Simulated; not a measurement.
# Hg4Sm2Ni2, PBE: a self-consistent calculation at fixed positions

Program: an electronic-structure code (development build), plane waves with its own PAW datasets. The cell is a known structure type with other elements put in, then strained and with its atoms displaced. It was generated, and needn't be a real material.

## Input

Lengths are in Å, energies in eV and positions fractional. Keys for the starting density, mixing and convergence are left out.

```yaml
crystal:
  lattice:
    - [4.340942, -0.093618, -0.005758]
    - [-0.093618, 4.101507, -0.028837]
    - [-0.012204, -0.061117, 9.291069]
  atoms:
    - { symbol: Hg, position: [0.237389, 0.189941, 0.814097] }
    - { symbol: Hg, position: [0.81582, 0.707851, 0.179487] }
    - { symbol: Sm, position: [0.67114, 0.778659, 0.756748] }
    - { symbol: Sm, position: [0.273506, 0.24581, 0.226639] }
    - { symbol: Hg, position: [0.729971, 0.247897, 0.492686] }
    - { symbol: Hg, position: [0.269038, 0.693763, 0.484842] }
    - { symbol: Ni, position: [0.680004, 0.319004, 0.010328] }
    - { symbol: Ni, position: [0.170326, 0.727374, 0.99873] }
kpoints:
  mp_grid: { grid: [4, 5, 2], shift: [0.5, 0.0, 0.0] }
magnetization:
  spin_polarized: false
scf:
  occupations: { method: fermi_dirac }
  lower_state_search: "off"
hamiltonian:
  pseudopotentials: { kind: paw }
  xc: pbe
basis:
  ecutwfc: 420
```

## Result

- Free energy: -83412.6499 eV per cell, -10426.5812 eV per atom (its zero depends on the PAW datasets)
- Energy extrapolated to zero smearing: -83411.8191 eV per cell
- Valence electrons: 148
- k-points at the start of the run: 20
- Spin: not polarised

Electrons near each atom are the smooth valence density's integral over a sphere (radii in Å: Hg 1.40, Sm 1.40, Ni 1.38). The spheres may overlap, only waves up to 11 Å⁻¹ are summed, and the values aren't ionic charges.

| Atom | Electrons |
|---|---|
| Hg 1 | 18.84 |
| Hg 2 | 18.97 |
| Sm 3 | 13.84 |
| Sm 4 | 13.84 |
| Hg 5 | 18.66 |
| Hg 6 | 18.68 |
| Ni 7 | 17.71 |
| Ni 8 | 17.73 |

Long-wave Fourier components of the smooth valence density, as its integral over the cell times exp(-iG·r), in electrons:

| h k l | d, Å | Re | Im |
|---|---|---|---|
| 0 0 1 | 9.290 | 15.4 | -3.20 |
| 0 0 2 | 4.645 | 18.9 | -0.57 |
| 1 0 0 | 4.338 | -2.61 | -2.17 |
| 0 1 0 | 4.098 | -9.80 | 0.68 |
| 1 0 -1 | 3.935 | 0.67 | 6.43 |
| 1 0 1 | 3.926 | 13.5 | -8.00 |
| 0 1 -1 | 3.769 | -7.25 | -9.11 |
| 0 1 1 | 3.731 | 1.32 | 12.8 |
| 1 0 -2 | 3.175 | -19.2 | 5.45 |
| 1 0 2 | 3.165 | 17.5 | -0.30 |
| 0 0 3 | 3.097 | -26.9 | -10.0 |
| 0 1 -2 | 3.094 | -26.6 | -5.45 |
| 0 1 2 | 3.053 | -3.17 | 6.43 |
| 1 -1 0 | 3.047 | -8.07 | -18.7 |

This state isn't known to be the ground state.
